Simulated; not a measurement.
# ReO2, a composed functional: a self-consistent calculation at fixed positions

Program: an electronic-structure code (development build), plane waves with its own PAW datasets. The system is an isolated atom, molecule or cluster in a periodic box.

## Input

Lengths are in Å, energies in eV and positions fractional. Keys for the starting density, mixing and convergence are left out.

```yaml
crystal:
  lattice:
    - [12.790505, 0.0, 0.0]
    - [0.0, 12.790505, 0.0]
    - [0.0, 0.0, 12.790505]
  atoms:
    - { symbol: Re, position: [0.5, 0.5, 0.5], spin: 2 }
    - { symbol: O, position: [0.407753944, 0.447116528, 0.427011009] }
    - { symbol: O, position: [0.552883472, 0.407753944, 0.572988991] }
kpoints:
  mp_grid: { grid: [1, 1, 1], shift: [0, 0, 0] }
magnetization:
  spin_polarized: true
scf:
  occupations: { method: gaussian, width: 0.0732 }
hamiltonian:
  pseudopotentials: { kind: paw }
  xc:
    exchange: pbe
    correlation: pbe
    exx: { coeff: 0.196, omega: 0.258 }
basis:
  ecutwfc: 420
```

## Result

- Free energy: -11997.6151 eV per cell, -3999.2050 eV per atom (its zero depends on the PAW datasets)
- Valence electrons: 27
- k-points at the start of the run: 1
- Spin: collinear
- Total spin moment of the cell: about 1.0 μB

Electrons near each atom are the smooth valence density's integral over a sphere (radii in Å: Re 1.40, O 0.95). The spheres may overlap, only waves up to 11 Å⁻¹ are summed, and the values aren't ionic charges. The spin moments are the program's own, from other spheres that don't overlap.

| Atom | Electrons | Spin moment, μB |
|---|---|---|
| Re 1 | 14.90 | 0.20 |
| O 2 | 5.79 | 0.04 |
| O 3 | 5.79 | 0.04 |

Long-wave Fourier components of the smooth valence density, as its integral over the cell times exp(-iG·r), in electrons:

| h k l | d, Å | Re | Im |
|---|---|---|---|
| 0 0 1 | 12.790 | -24.9 | 0.00 |
| 0 1 0 | 12.790 | -24.9 | -5.40 |
| 1 0 0 | 12.790 | -24.8 | -1.37 |
| 0 1 1 | 9.044 | 23.6 | 5.05 |
| 0 1 -1 | 9.044 | 22.5 | 4.45 |
| 1 0 1 | 9.044 | 20.7 | 0.91 |
| 1 0 -1 | 9.044 | 25.2 | 1.50 |
| 1 1 0 | 9.044 | 23.0 | 6.27 |
| 1 -1 0 | 9.044 | 22.9 | -3.31 |
| 1 1 1 | 7.385 | -19.9 | -4.57 |
| 1 1 -1 | 7.385 | -22.7 | -6.47 |
| 1 -1 1 | 7.385 | -18.7 | 1.96 |
| 1 -1 -1 | 7.385 | -23.9 | 3.87 |
| 0 0 2 | 6.395 | 19.4 | 0.00 |

This state isn't known to be the ground state.
